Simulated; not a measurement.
# Y6NiSb2, PBE: a self-consistent calculation at fixed positions

Program: an electronic-structure code (development build), plane waves with its own PAW datasets. The cell is a known structure type with other elements put in, then strained and with its atoms displaced. It was generated, and needn't be a real material.

## Input

Lengths are in Å, energies in eV and positions fractional. Keys for the starting density, mixing and convergence are left out.

```yaml
crystal:
  lattice:
    - [8.212412, -0.158644, -0.071211]
    - [-4.243596, 7.084899, 0.031163]
    - [-0.036601, -0.002636, 4.20035]
  atoms:
    - { symbol: "Y", position: [0.234994, 0.007121, 0.017514] }
    - { symbol: "Y", position: [0.756693, 0.764118, 0.997862] }
    - { symbol: "Y", position: [0.999559, 0.230851, 0.968587] }
    - { symbol: "Y", position: [0.591961, 0.994088, 0.504239] }
    - { symbol: "Y", position: [0.414025, 0.407605, 0.502689] }
    - { symbol: "Y", position: [0.004474, 0.598448, 0.491691] }
    - { symbol: Ni, position: [0.012387, 0.010997, 0.508346] }
    - { symbol: Sb, position: [0.33859, 0.675432, 0.004838] }
    - { symbol: Sb, position: [0.668317, 0.335252, 0.994095] }
kpoints:
  mp_grid: { grid: [3, 3, 4], shift: [0.5, 0.0, 0.0] }
magnetization:
  spin_polarized: false
scf:
  occupations: { method: fermi_dirac }
  lower_state_search: "off"
hamiltonian:
  pseudopotentials: { kind: paw }
  xc: pbe
basis:
  ecutwfc: 420
```

## Result

- Free energy: -41906.5248 eV per cell, -4656.2805 eV per atom (its zero depends on the PAW datasets)
- Energy extrapolated to zero smearing: -41906.3245 eV per cell
- Valence electrons: 114
- k-points at the start of the run: 19
- Spin: not polarised

Electrons near each atom are the smooth valence density's integral over a sphere (radii in Å: Y 1.40, Ni 1.38, Sb 1.40). The spheres may overlap, only waves up to 11 Å⁻¹ are summed, and the values aren't ionic charges.

| Atom | Electrons |
|---|---|
| Y 1 | 8.94 |
| Y 2 | 8.93 |
| Y 3 | 8.94 |
| Y 4 | 8.85 |
| Y 5 | 8.84 |
| Y 6 | 8.82 |
| Ni 7 | 17.58 |
| Sb 8 | 13.26 |
| Sb 9 | 13.25 |

Long-wave Fourier components of the smooth valence density, as its integral over the cell times exp(-iG·r), in electrons:

| h k l | d, Å | Re | Im |
|---|---|---|---|
| 1 -1 0 | 7.204 | 9.13 | -0.03 |
| 0 1 0 | 7.002 | 9.37 | -0.49 |
| 1 0 0 | 6.963 | 7.49 | -0.93 |
| 0 0 1 | 4.200 | 6.77 | 1.55 |
| 1 -2 0 | 4.127 | 24.1 | 4.70 |
| 2 -1 0 | 4.103 | 21.9 | -2.82 |
| 1 1 0 | 3.991 | 22.8 | -2.41 |
| 1 -1 -1 | 3.651 | -11.6 | -0.78 |
| 1 0 -1 | 3.622 | -12.3 | 0.06 |
| 1 -1 1 | 3.606 | -14.7 | 1.51 |
| 0 1 -1 | 3.604 | -14.9 | 0.23 |
| 2 -2 0 | 3.602 | 9.70 | -0.80 |
| 0 1 1 | 3.599 | -10.9 | 1.32 |
| 1 0 1 | 3.572 | -15.0 | 2.78 |

This state isn't known to be the ground state.
